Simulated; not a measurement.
# GeLiPd2, PBEsol: a self-consistent calculation at fixed positions

Program: an electronic-structure code (development build), plane waves with its own PAW datasets. The cell is a known structure type with other elements put in, then strained and with its atoms displaced. It was generated, and needn't be a real material.

## Input

Lengths are in Å, energies in eV and positions fractional. Keys for the starting density, mixing and convergence are left out.

```yaml
crystal:
  lattice:
    - [-0.064603, 2.983394, 3.171863]
    - [3.014615, -0.014025, 3.121285]
    - [3.040368, 2.958569, -0.039778]
  atoms:
    - { symbol: Ge, position: [0.01677, 0.981145, 0.033872] }
    - { symbol: Li, position: [0.550045, 0.498655, 0.487167] }
    - { symbol: Pd, position: [0.202992, 0.273049, 0.208693] }
    - { symbol: Pd, position: [0.725569, 0.769261, 0.774821] }
kpoints:
  mp_grid: { grid: [5, 5, 5], shift: [0.0, 0.0, 0.0] }
magnetization:
  spin_polarized: false
scf:
  occupations: { method: fermi_dirac, width: 0.0966 }
  lower_state_search: "off"
hamiltonian:
  pseudopotentials: { kind: paw }
  xc: pbesol
basis:
  ecutwfc: 420
```

## Result

- Free energy: -18271.6804 eV per cell, -4567.9201 eV per atom (its zero depends on the PAW datasets)
- Energy extrapolated to zero smearing: -18271.6493 eV per cell
- Valence electrons: 53
- k-points at the start of the run: 63
- Spin: not polarised

Electrons near each atom are the smooth valence density's integral over a sphere (radii in Å: Ge 1.40, Li 1.40, Pd 1.40). The spheres may overlap, only waves up to 11 Å⁻¹ are summed, and the values aren't ionic charges.

| Atom | Electrons |
|---|---|
| Ge 1 | 13.17 |
| Li 2 | 3.19 |
| Pd 3 | 17.41 |
| Pd 4 | 17.37 |

Long-wave Fourier components of the smooth valence density, as its integral over the cell times exp(-iG·r), in electrons:

| h k l | d, Å | Re | Im |
|---|---|---|---|
| 1 0 0 | 3.592 | 10.4 | -0.03 |
| 0 0 1 | 3.552 | 13.6 | -2.10 |
| 0 1 0 | 3.517 | 8.02 | 1.25 |
| 1 1 1 | 3.494 | 1.41 | -2.59 |
| 1 1 0 | 3.165 | -12.3 | -2.70 |
| 0 1 1 | 3.059 | -11.5 | 1.14 |
| 1 0 1 | 2.978 | -10.4 | -9.57 |
| 1 0 -1 | 2.232 | 26.1 | 3.18 |
| 2 1 1 | 2.172 | 23.3 | 2.51 |
| 1 2 1 | 2.168 | 25.2 | -0.78 |
| 0 1 -1 | 2.165 | 24.7 | -0.54 |
| 1 -1 0 | 2.147 | 24.2 | 3.50 |
| 1 1 2 | 2.120 | 22.5 | -0.50 |
| 2 1 0 | 1.911 | 4.08 | -0.39 |

This state isn't known to be the ground state.
